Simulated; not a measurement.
# Fe2Cl2O2, B3LYP: a self-consistent calculation at fixed positions

Program: an electronic-structure code (development build), plane waves with its own PAW datasets. The cell is strained, with displaced atoms. It was generated, and needn't be a real material.

## Input

Lengths are in Å, energies in eV and positions fractional. Keys for the starting density, mixing and convergence are left out.

```yaml
crystal:
  lattice:
    - [3.851385, -0.016392, -0.119901]
    - [-0.03344, 7.696478, -0.237163]
    - [-0.105512, -0.102306, 3.383539]
  atoms:
    - { symbol: Fe, position: [0.974278, 0.112986, 0.508329], spin: 4.0 }
    - { symbol: Fe, position: [0.51795, 0.880954, 0.996341], spin: -4.0 }
    - { symbol: Cl, position: [0.039098, 0.295431, 0.06319], spin: 0.0 }
    - { symbol: Cl, position: [0.506361, 0.700414, 0.470475], spin: 0.0 }
    - { symbol: O, position: [0.018868, 0.893146, 0.972331], spin: 0.0 }
    - { symbol: O, position: [0.516219, 0.096127, 0.485715], spin: 0.0 }
kpoints:
  mp_grid: { grid: [5, 3, 5], shift: [0, 0, 0] }
magnetization:
  spin_polarized: true
scf:
  occupations: { method: fermi_dirac }
hamiltonian:
  pseudopotentials: { kind: paw }
  xc: b3lyp
total_charge: 2
basis:
  ecutwfc: 420
```

## Result

- Free energy: -12291.1028 eV per cell, -2048.5171 eV per atom (its zero depends on the PAW datasets)
- Energy extrapolated to zero smearing: -12291.0971 eV per cell
- Valence electrons: 56
- k-points at the start of the run: 38
- Spin: collinear
- Total spin moment of the cell: about 0.0 μB

Electrons near each atom are the smooth valence density's integral over a sphere (radii in Å: Fe 1.40, Cl 1.28, O 0.95). The spheres may overlap, only waves up to 11 Å⁻¹ are summed, and the values aren't ionic charges. The spin moments are the program's own, from other spheres that don't overlap.

| Atom | Electrons | Spin moment, μB |
|---|---|---|
| Fe 1 | 15.66 | 3.26 |
| Fe 2 | 15.52 | -3.47 |
| Cl 3 | 6.03 | 0.05 |
| Cl 4 | 6.04 | -0.06 |
| O 5 | 5.52 | 0.05 |
| O 6 | 5.56 | 0.02 |

Long-wave Fourier components of the smooth valence density, as its integral over the cell times exp(-iG·r), in electrons:

| h k l | d, Å | Re | Im |
|---|---|---|---|
| 0 1 0 | 7.685 | 27.5 | 0.68 |
| 1 0 0 | 3.846 | -0.18 | 2.48 |
| 0 2 0 | 3.843 | -1.79 | 0.11 |
| 1 -1 0 | 3.455 | 0.26 | 20.1 |
| 1 1 0 | 3.423 | 0.10 | -14.8 |
| 0 0 1 | 3.374 | -0.29 | -1.00 |
| 0 1 -1 | 3.162 | 0.90 | 12.3 |
| 0 1 1 | 3.022 | -1.54 | 15.1 |
| 1 -2 0 | 2.734 | -1.54 | 10.8 |
| 1 2 0 | 2.703 | 2.02 | -9.01 |
| 1 0 -1 | 2.619 | -6.99 | -2.91 |
| 0 2 -1 | 2.616 | -0.79 | 29.1 |
| 0 3 0 | 2.562 | -10.5 | -0.80 |
| 1 1 -1 | 2.510 | -11.0 | -2.35 |

This state isn't known to be the ground state. A hybrid can settle in a wrong state on a partly filled d or f shell, so these values are doubtful.
